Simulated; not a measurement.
# EuRhAl4B2, r2SCAN: a self-consistent calculation at fixed positions

Program: an electronic-structure code (development build), plane waves with its own PAW datasets. The cell is a known structure type with other elements put in, then strained and with its atoms displaced. It was generated, and needn't be a real material.

## Input

Lengths are in Å, energies in eV and positions fractional. Keys for the starting density, mixing and convergence are left out.

```yaml
crystal:
  lattice:
    - [3.927954, 0.043329, -0.030946]
    - [0.043329, 3.965861, 0.037562]
    - [-0.061426, 0.074557, 7.861576]
  atoms:
    - { symbol: Eu, position: [0.023743, 0.000857, 0.541863] }
    - { symbol: Rh, position: [0.000459, 0.044717, 0.026496] }
    - { symbol: Al, position: [0.077079, 0.531446, 0.153642] }
    - { symbol: Al, position: [0.441639, 0.950753, 0.164018] }
    - { symbol: Al, position: [0.987412, 0.472719, 0.802253] }
    - { symbol: Al, position: [0.513861, 0.019652, 0.830137] }
    - { symbol: B, position: [0.563924, 0.51972, 0.338151] }
    - { symbol: B, position: [0.499927, 0.516165, 0.620209] }
kpoints:
  mp_grid: { grid: [5, 5, 3], shift: [0.0, 0.0, 0.0] }
magnetization:
  spin_polarized: false
scf:
  occupations: { method: methfessel_paxton, width: 0.0804 }
  lower_state_search: standard
hamiltonian:
  pseudopotentials: { kind: paw }
  xc: r2scan
basis:
  ecutwfc: 500
```

## Result

- Free energy: -17662.3871 eV per cell, -2207.7984 eV per atom (its zero depends on the PAW datasets)
- Energy extrapolated to zero smearing: -17662.3870 eV per cell
- Valence electrons: 52
- k-points at the start of the run: 38
- Spin: not polarised

Electrons near each atom are the smooth valence density's integral over a sphere (radii in Å: Eu 1.40, Rh 1.40, Al 1.40, B 1.15). The spheres may overlap, only waves up to 11 Å⁻¹ are summed, and the values aren't ionic charges.

| Atom | Electrons |
|---|---|
| Eu 1 | 14.78 |
| Rh 2 | 17.15 |
| Al 3 | 2.90 |
| Al 4 | 3.13 |
| Al 5 | 2.42 |
| Al 6 | 2.38 |
| B 7 | 2.48 |
| B 8 | 2.52 |

Long-wave Fourier components of the smooth valence density, as its integral over the cell times exp(-iG·r), in electrons:

| h k l | d, Å | Re | Im |
|---|---|---|---|
| 0 0 1 | 7.860 | 1.93 | 1.22 |
| 0 1 0 | 3.965 | 20.4 | -2.99 |
| 0 0 2 | 3.930 | 19.1 | -10.9 |
| 1 0 0 | 3.927 | 20.9 | -1.83 |
| 0 1 1 | 3.567 | 3.48 | -2.25 |
| 1 0 -1 | 3.535 | 3.38 | -0.35 |
| 0 1 -1 | 3.513 | 3.07 | -4.53 |
| 1 0 1 | 3.491 | 3.78 | 1.87 |
| 1 1 0 | 2.821 | 19.7 | -5.08 |
| 0 1 2 | 2.818 | 16.9 | -10.3 |
| 1 0 -2 | 2.800 | 19.2 | 6.32 |
| 0 1 -2 | 2.765 | 17.9 | 4.62 |
| 1 -1 0 | 2.760 | 19.3 | 1.36 |
| 1 0 2 | 2.756 | 15.8 | -8.87 |

This state isn't known to be the ground state.
